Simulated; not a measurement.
# Au2Se8Cu2, PBE: a self-consistent calculation at fixed positions

Program: an electronic-structure code (development build), plane waves with its own PAW datasets. The cell is strained, with displaced atoms. It was generated, and needn't be a real material.

## Input

Lengths are in Å, energies in eV and positions fractional. Keys for the starting density, mixing and convergence are left out.

```yaml
crystal:
  lattice:
    - [4.271286, -0.036997, 0.042532]
    - [-0.063806, 7.494452, -0.138219]
    - [-0.385711, -0.146036, 8.221221]
  atoms:
    - { symbol: Au, position: [0.500892, 0.995696, 0.010657] }
    - { symbol: Au, position: [0.464288, 0.512956, 0.016406] }
    - { symbol: Se, position: [0.087937, 0.229177, 0.644353] }
    - { symbol: Se, position: [0.902411, 0.743681, 0.344281] }
    - { symbol: Se, position: [0.439191, 0.99485, 0.698149] }
    - { symbol: Se, position: [0.560801, 0.494604, 0.311106] }
    - { symbol: Se, position: [0.564162, 0.993732, 0.309372] }
    - { symbol: Se, position: [0.39639, 0.498968, 0.718976] }
    - { symbol: Cu, position: [0.972722, 0.258784, 0.327645] }
    - { symbol: Cu, position: [0.049375, 0.750881, 0.66981] }
    - { symbol: Se, position: [0.133781, 0.239768, 0.081505] }
    - { symbol: Se, position: [0.819087, 0.759551, 0.943009] }
kpoints:
  mp_grid: { grid: [4, 3, 3], shift: [0.5, 0.0, 0.0] }
magnetization:
  spin_polarized: false
scf:
  occupations: { method: fermi_dirac }
  lower_state_search: "off"
hamiltonian:
  pseudopotentials: { kind: paw }
  xc: pbe
basis:
  ecutwfc: 420
```

## Result

- Free energy: -83301.6893 eV per cell, -6941.8074 eV per atom (its zero depends on the PAW datasets)
- Energy extrapolated to zero smearing: -83301.6745 eV per cell
- Valence electrons: 204
- k-points at the start of the run: 18
- Spin: not polarised

Electrons near each atom are the smooth valence density's integral over a sphere (radii in Å: Au 1.40, Se 1.40, Cu 1.40). The spheres may overlap, only waves up to 11 Å⁻¹ are summed, and the values aren't ionic charges.

| Atom | Electrons |
|---|---|
| Au 1 | 18.06 |
| Au 2 | 17.99 |
| Se 3 | 14.97 |
| Se 4 | 14.98 |
| Se 5 | 15.01 |
| Se 6 | 15.08 |
| Se 7 | 15.03 |
| Se 8 | 15.04 |
| Cu 9 | 18.65 |
| Cu 10 | 18.43 |
| Se 11 | 15.20 |
| Se 12 | 15.24 |

Long-wave Fourier components of the smooth valence density, as its integral over the cell times exp(-iG·r), in electrons:

| h k l | d, Å | Re | Im |
|---|---|---|---|
| 0 0 1 | 8.220 | 8.61 | -4.80 |
| 0 1 0 | 7.490 | 2.32 | 2.50 |
| 0 1 -1 | 5.640 | 19.5 | 0.27 |
| 0 1 1 | 5.439 | -20.2 | 5.66 |
| 1 0 0 | 4.268 | -7.60 | -5.41 |
| 0 0 2 | 4.110 | -21.4 | -3.35 |
| 1 0 -1 | 3.847 | -57.4 | -0.08 |
| 0 2 0 | 3.745 | -3.96 | -1.06 |
| 1 -1 0 | 3.738 | 24.7 | 10.6 |
| 1 0 1 | 3.731 | 1.40 | 0.19 |
| 1 1 0 | 3.679 | -26.2 | -0.67 |
| 0 1 -2 | 3.660 | 17.0 | 7.65 |
| 0 1 2 | 3.549 | -11.1 | -2.12 |
| 0 2 -1 | 3.456 | 15.7 | -1.88 |

This state isn't known to be the ground state.
